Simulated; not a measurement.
# Si4H4DyC2Ni, PBE: a self-consistent calculation at fixed positions

Program: an electronic-structure code (development build), plane waves with its own PAW datasets. The cell is a stack of two films. It was generated, and needn't be a real material.

## Input

Lengths are in Å, energies in eV and positions fractional. Keys for the starting density, mixing and convergence are left out.

```yaml
crystal:
  lattice:
    - [5.077552, 0.003811, 0.035792]
    - [0.375862, 3.698199, -0.020824]
    - [0.066449, -0.061333, 9.450478]
  atoms:
    - { symbol: Si, position: [0.163414, 0.089026, 0.244996] }
    - { symbol: Si, position: [0.156204, 0.620932, 0.580647] }
    - { symbol: Si, position: [0.004799, 0.59642, 0.1193] }
    - { symbol: Si, position: [0.979338, 0.143306, 0.46828] }
    - { symbol: H, position: [0.422096, 0.089469, 0.220305] }
    - { symbol: H, position: [0.442289, 0.580034, 0.594768] }
    - { symbol: H, position: [0.734779, 0.618664, 0.114037] }
    - { symbol: H, position: [0.775278, 0.067139, 0.464848] }
    - { symbol: Dy, position: [0.267084, 0.900304, 0.793791] }
    - { symbol: C, position: [0.7522, 0.042288, 0.776562] }
    - { symbol: C, position: [0.096558, 0.416266, 0.95227] }
    - { symbol: Ni, position: [0.878547, 0.503507, 0.826806] }
kpoints:
  mp_grid: { grid: [4, 5, 2], shift: [0.0, 0.5, 0.0] }
magnetization:
  spin_polarized: false
scf:
  occupations: { method: fermi_dirac }
  lower_state_search: "off"
hamiltonian:
  pseudopotentials: { kind: paw }
  xc: pbe
basis:
  ecutwfc: 420
```

## Result

- Free energy: -19540.7213 eV per cell, -1628.3934 eV per atom (its zero depends on the PAW datasets)
- Energy extrapolated to zero smearing: -19540.3679 eV per cell
- Valence electrons: 66
- k-points at the start of the run: 22
- Spin: not polarised

Electrons near each atom are the smooth valence density's integral over a sphere (radii in Å: Si 1.40, H 0.66, Dy 1.40, C 1.06, Ni 1.38). The spheres may overlap, only waves up to 11 Å⁻¹ are summed, and the values aren't ionic charges.

| Atom | Electrons |
|---|---|
| Si 1 | 3.91 |
| Si 2 | 3.90 |
| Si 3 | 4.27 |
| Si 4 | 4.15 |
| H 5 | 0.81 |
| H 6 | 0.73 |
| H 7 | 0.79 |
| H 8 | 0.98 |
| Dy 9 | 18.16 |
| C 10 | 3.44 |
| C 11 | 4.12 |
| Ni 12 | 18.51 |

Long-wave Fourier components of the smooth valence density, as its integral over the cell times exp(-iG·r), in electrons:

| h k l | d, Å | Re | Im |
|---|---|---|---|
| 0 0 1 | 9.449 | 12.9 | 32.3 |
| 1 0 0 | 5.051 | 19.1 | -6.94 |
| 0 0 2 | 4.725 | -21.6 | 19.1 |
| 1 0 1 | 4.483 | 8.47 | 7.84 |
| 1 0 -1 | 4.426 | 3.53 | -6.22 |
| 0 1 0 | 3.698 | -2.78 | 6.61 |
| 1 0 2 | 3.477 | -3.41 | 12.7 |
| 0 1 -1 | 3.458 | 1.50 | 4.04 |
| 0 1 1 | 3.429 | -15.2 | -0.07 |
| 1 0 -2 | 3.424 | 0.82 | -4.21 |
| 0 0 3 | 3.150 | -26.3 | -9.72 |
| 1 1 0 | 3.140 | -5.52 | -18.2 |
| 1 1 -1 | 2.981 | -22.9 | -6.31 |
| 1 1 1 | 2.979 | 6.65 | -8.33 |

This state isn't known to be the ground state.
